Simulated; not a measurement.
# N2Cr2Nb2, PBE with spin-orbit coupling: a self-consistent calculation at fixed positions

Program: an electronic-structure code (development build), plane waves with its own PAW datasets. The cell is a crystal's, with a point defect. It was generated, and needn't be a real material.

## Input

Lengths are in Å, energies in eV and positions fractional. Keys for the starting density, mixing and convergence are left out.

```yaml
crystal:
  lattice:
    - [3.149438, -0.02073, 0.019542]
    - [-0.02073, 3.114561, 0.00197]
    - [0.047557, 0.004795, 7.673284]
  atoms:
    - { symbol: "N", position: [0.9971, 0.504131, 0.35268] }
    - { symbol: "N", position: [0.477143, 0.010083, 0.648289] }
    - { symbol: Cr, position: [0.997908, 0.517007, 0.678376], spin: 3, spin_axis: [1.0, 0.0, 0.0] }
    - { symbol: Nb, position: [0.527422, 0.99662, 0.347794], spin: 1, spin_axis: [-0.5, 0.86602, 0.0] }
    - { symbol: Cr, position: [0.022556, 0.516247, 0.091675], spin: 3, spin_axis: [-0.49999, -0.86603, 0.0] }
    - { symbol: Nb, position: [0.492735, 0.031618, 0.90633], spin: 1, spin_axis: [1.0, 1.0e-05, 0.0] }
kpoints:
  mp_grid: { grid: [6, 6, 3], shift: [0.0, 0.0, 0.5] }
magnetization:
  noncollinear: true
  spin_orbit: true
scf:
  occupations: { method: fermi_dirac }
hamiltonian:
  pseudopotentials: { kind: paw_fr }
  xc: pbe
basis:
  ecutwfc: 420
```

## Result

- Free energy: -16632.7060 eV per cell, -2772.1177 eV per atom (its zero depends on the PAW datasets)
- Energy extrapolated to zero smearing: -16632.6401 eV per cell
- Valence electrons: 64
- k-points at the start of the run: 108
- Spin: spinor wavefunctions
- Total spin moment of the cell: about (-0.3, 0.0, -2.9) μB

Electrons near each atom are the smooth valence density's integral over a sphere (radii in Å: N 1.02, Cr 1.40, Nb 1.40). The spheres may overlap, only waves up to 11 Å⁻¹ are summed, and the values aren't ionic charges. The spin moments are the program's own, under a smooth weight round each atom that overlaps its neighbours', so an atom can show some of a neighbour's spin and they needn't add up to the total.

| Atom | Electrons | Spin moment (x, y, z), μB |
|---|---|---|
| N 1 | 4.98 | 0.00, 0.00, -0.04 |
| N 2 | 4.94 | -0.01, 0.00, -0.13 |
| Cr 3 | 13.40 | -0.22, 0.00, -2.17 |
| Nb 4 | 11.44 | 0.01, 0.00, 0.07 |
| Cr 5 | 13.77 | -0.07, 0.00, -0.71 |
| Nb 6 | 11.75 | 0.01, 0.00, 0.15 |

Long-wave Fourier components of the smooth valence density, as the integral over the cell of the density times exp(-iG·r), in electrons:

| h k l | d, Å | Re | Im |
|---|---|---|---|
| 0 0 1 | 7.673 | 2.72 | 1.62 |
| 0 0 2 | 3.836 | -4.04 | -2.39 |
| 1 0 0 | 3.149 | 5.15 | -0.80 |
| 0 1 0 | 3.114 | -5.17 | 0.63 |
| 1 0 1 | 2.926 | 2.61 | -2.11 |
| 1 0 -1 | 2.901 | 1.17 | -1.50 |
| 0 1 1 | 2.887 | -1.42 | -0.48 |
| 0 1 -1 | 2.884 | -2.79 | -0.95 |
| 0 0 3 | 2.558 | 16.4 | -6.20 |
| 1 0 2 | 2.449 | -4.06 | -18.7 |
| 0 1 2 | 2.420 | 3.90 | 16.9 |
| 1 0 -2 | 2.419 | 0.00 | 16.7 |
| 0 1 -2 | 2.416 | -0.10 | -18.1 |
| 1 -1 0 | 2.229 | -28.3 | -1.43 |

This state isn't known to be the ground state.
